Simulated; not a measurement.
# F6CuSn, r2SCAN: a self-consistent calculation at fixed positions

Program: an electronic-structure code (development build), plane waves with its own PAW datasets. The cell is strained, with displaced atoms. It was generated, and needn't be a real material.

## Input

Lengths are in Å, energies in eV and positions fractional. Keys for the starting density, mixing and convergence are left out.

```yaml
crystal:
  lattice:
    - [2.503075, 4.347602, 0.028971]
    - [-2.585063, 4.394938, 0.019371]
    - [-2.549113, 1.505818, 4.687955]
  atoms:
    - { symbol: F, position: [0.416667, 0.562903, 0.248539] }
    - { symbol: F, position: [0.041753, 0.208365, 0.231295] }
    - { symbol: F, position: [0.821785, 0.763585, 0.250632] }
    - { symbol: F, position: [0.564944, 0.423008, 0.740934] }
    - { symbol: F, position: [0.982453, 0.820171, 0.785643] }
    - { symbol: F, position: [0.18458, 0.231749, 0.730951] }
    - { symbol: Cu, position: [0.478475, 0.018344, 0.500405] }
    - { symbol: Sn, position: [0.024121, 0.012241, 0.971556] }
kpoints:
  mp_grid: { grid: [4, 5, 4], shift: [0.0, 0.0, 0.0] }
magnetization:
  spin_polarized: false
scf:
  occupations: { method: fermi_dirac }
  lower_state_search: "off"
hamiltonian:
  pseudopotentials: { kind: paw }
  xc: r2scan
basis:
  ecutwfc: 500
```

## Result

- Free energy: -17526.3129 eV per cell, -2190.7891 eV per atom (its zero depends on the PAW datasets)
- Energy extrapolated to zero smearing: -17526.2012 eV per cell
- Valence electrons: 75
- k-points at the start of the run: 42
- Spin: not polarised

Electrons near each atom are the smooth valence density's integral over a sphere (radii in Å: F 0.96, Cu 1.40, Sn 1.40). The spheres may overlap, only waves up to 11 Å⁻¹ are summed, and the values aren't ionic charges.

| Atom | Electrons |
|---|---|
| F 1 | 6.74 |
| F 2 | 6.68 |
| F 3 | 6.67 |
| F 4 | 6.70 |
| F 5 | 6.83 |
| F 6 | 6.85 |
| Cu 7 | 17.68 |
| Sn 8 | 13.38 |

Long-wave Fourier components of the smooth valence density, as its integral over the cell times exp(-iG·r), in electrons:

| h k l | d, Å | Re | Im |
|---|---|---|---|
| 0 0 1 | 4.684 | -5.12 | 1.67 |
| 0 1 1 | 4.230 | 1.11 | 5.75 |
| 1 0 0 | 4.176 | 0.20 | -5.31 |
| 1 1 0 | 4.160 | -2.67 | -1.51 |
| 0 1 0 | 3.746 | 19.1 | -3.30 |
| 1 1 1 | 3.729 | 20.4 | 2.74 |
| 1 0 -1 | 3.691 | 22.7 | 0.06 |
| 0 1 2 | 2.756 | 21.3 | 2.45 |
| 1 0 1 | 2.748 | 25.7 | 2.04 |
| 1 1 -1 | 2.724 | 25.6 | -3.50 |
| 1 2 1 | 2.549 | 10.7 | -0.06 |
| 1 -1 -1 | 2.544 | 6.86 | 0.98 |
| 2 1 0 | 2.508 | 2.71 | -1.56 |
| 1 1 2 | 2.376 | -12.7 | 1.14 |

This state isn't known to be the ground state.
